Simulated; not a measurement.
# Sn2Ce2N2, r2SCAN +U: a self-consistent calculation at fixed positions

Program: an electronic-structure code (development build), plane waves with its own PAW datasets. The cell is a known structure type with other elements put in, then strained and with its atoms displaced. It was generated, and needn't be a real material.

## Input

Lengths are in Å, energies in eV and positions fractional. Keys for the starting density, mixing and convergence are left out.

```yaml
crystal:
  lattice:
    - [1.874671, 2.889147, -0.010761]
    - [-1.680512, 2.77705, 0.004242]
    - [-0.049063, -0.012308, 11.965532]
  atoms:
    - { symbol: Sn, position: [0.975663, 0.997423, 0.005418] }
    - { symbol: Sn, position: [0.97184, 0.987944, 0.503686] }
    - { symbol: Ce, position: [0.376664, 0.275999, 0.257991] }
    - { symbol: Ce, position: [0.639575, 0.711412, 0.746032] }
    - { symbol: "N", position: [0.671186, 0.678861, 0.101828] }
    - { symbol: "N", position: [0.328807, 0.342762, 0.598657] }
kpoints:
  mp_grid: { grid: [6, 6, 2], shift: [0.5, 0.0, 0.5] }
magnetization:
  spin_polarized: true
scf:
  occupations: { method: fermi_dirac }
hamiltonian:
  pseudopotentials: { kind: paw }
  xc: r2scan
  hubbard:
    projectors: all-electron-ortho-atomic
    sites: [{ species: Ce, l: f, u_eff: 2.46 }]
basis:
  ecutwfc: 500
```

## Result

- Free energy: -26026.9781 eV per cell, -4337.8297 eV per atom (its zero depends on the PAW datasets)
- Energy extrapolated to zero smearing: -26026.9274 eV per cell
- Valence electrons: 62
- k-points at the start of the run: 36
- Spin: collinear
- Total spin moment of the cell: about 2.8 μB

Electrons near each atom are the smooth valence density's integral over a sphere (radii in Å: Sn 1.40, Ce 1.40, N 1.02). The spheres may overlap, only waves up to 11 Å⁻¹ are summed, and the values aren't ionic charges. The spin moments are the program's own, from other spheres that don't overlap.

| Atom | Electrons | Spin moment, μB |
|---|---|---|
| Sn 1 | 12.29 | 0.00 |
| Sn 2 | 12.29 | 0.00 |
| Ce 3 | 9.46 | 1.05 |
| Ce 4 | 9.48 | 1.08 |
| N 5 | 4.82 | 0.00 |
| N 6 | 4.83 | 0.01 |

Long-wave Fourier components of the smooth valence density, as its integral over the cell times exp(-iG·r), in electrons:

| h k l | d, Å | Re | Im |
|---|---|---|---|
| 0 0 1 | 11.965 | -0.90 | -0.22 |
| 0 0 2 | 5.983 | 8.18 | -9.49 |
| 0 0 3 | 3.988 | 1.29 | -0.30 |
| 1 0 0 | 3.100 | 6.60 | 3.10 |
| 1 0 -1 | 3.006 | 3.31 | 4.49 |
| 1 0 1 | 2.995 | -2.72 | 5.01 |
| 0 0 4 | 2.991 | 19.6 | -5.99 |
| 0 1 0 | 2.921 | 10.9 | 0.90 |
| 0 1 1 | 2.842 | -4.20 | 3.63 |
| 0 1 -1 | 2.834 | 4.99 | 4.84 |
| 1 1 0 | 2.829 | 6.89 | 3.49 |
| 1 0 -2 | 2.761 | 18.7 | 0.04 |
| 1 1 -1 | 2.754 | -3.01 | -5.14 |
| 1 1 1 | 2.752 | 3.05 | -4.93 |

This state isn't known to be the ground state. An open f shell has many self-consistent states, and a run often ends in a higher one.
